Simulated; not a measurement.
# V4CdHo, r2SCAN: a self-consistent calculation at fixed positions

Program: an electronic-structure code (development build), plane waves with its own PAW datasets. The cell is a known structure type with other elements put in, at an estimated volume. It was generated, and needn't be a real material.

## Input

Lengths are in Å, energies in eV and positions fractional. Keys for the starting density, mixing and convergence are left out.

```yaml
crystal:
  lattice:
    - [0.0, 3.60807305, 3.60807305]
    - [3.60807305, 0.0, 3.60807305]
    - [3.60807305, 3.60807305, 0.0]
  atoms:
    - { symbol: V, position: [0.37423, 0.37423, 0.37423] }
    - { symbol: V, position: [0.87731, 0.37423, 0.37423] }
    - { symbol: V, position: [0.37423, 0.37423, 0.87731] }
    - { symbol: V, position: [0.37423, 0.87731, 0.37423] }
    - { symbol: Cd, position: [0.0, 0.0, 0.0] }
    - { symbol: Ho, position: [0.75, 0.75, 0.75] }
kpoints:
  mp_grid: { grid: [4, 4, 4], shift: [0.0, 0.0, 0.0] }
magnetization:
  spin_polarized: true
scf:
  occupations: { method: fermi_dirac }
hamiltonian:
  pseudopotentials: { kind: paw }
  xc: r2scan
basis:
  ecutwfc: 500
```

## Result

- Free energy: -31266.5802 eV per cell, -5211.0967 eV per atom (its zero depends on the PAW datasets)
- Energy extrapolated to zero smearing: -31266.4929 eV per cell
- Valence electrons: 93
- k-points at the start of the run: 36 (the crystal's symmetry wasn't imposed)
- Spin: collinear
- Total spin moment of the cell: about -4.2 μB

Electrons near each atom are the smooth valence density's integral over a sphere (radii in Å: V 1.40, Cd 1.40, Ho 1.40). The spheres may overlap, only waves up to 11 Å⁻¹ are summed, and the values aren't ionic charges. The spin moments are the program's own, from other spheres that don't overlap.

| Atom | Electrons | Spin moment, μB |
|---|---|---|
| V 1 | 12.52 | -1.25 |
| V 2 | 12.52 | -1.25 |
| V 3 | 12.52 | 1.23 |
| V 4 | 12.52 | 1.25 |
| Cd 5 | 19.05 | 0.00 |
| Ho 6 | 19.09 | -4.06 |

Long-wave Fourier components of the smooth valence density, as its integral over the cell times exp(-iG·r), in electrons:

| h k l | d, Å | Re | Im |
|---|---|---|---|
| 0 0 1 | 4.166 | 1.87 | 1.66 |
| 0 1 0 | 4.166 | 1.88 | 1.66 |
| 1 0 0 | 4.166 | 1.87 | 1.65 |
| 1 1 1 | 4.166 | 1.87 | -1.66 |
| 0 1 1 | 3.608 | -0.41 | 0.00 |
| 1 0 1 | 3.608 | -0.36 | 0.00 |
| 1 1 0 | 3.608 | -0.36 | 0.00 |
| 0 1 -1 | 2.551 | 23.8 | 0.00 |
| 1 0 -1 | 2.551 | 23.9 | 0.00 |
| 1 1 2 | 2.551 | 23.9 | 0.00 |
| 1 2 1 | 2.551 | 23.9 | 0.00 |
| 1 -1 0 | 2.551 | 23.9 | 0.00 |
| 2 1 1 | 2.551 | 23.8 | 0.00 |
| 0 1 2 | 2.176 | 18.9 | -18.8 |

This state isn't known to be the ground state. An open f shell has many self-consistent states, and a run often ends in a higher one.
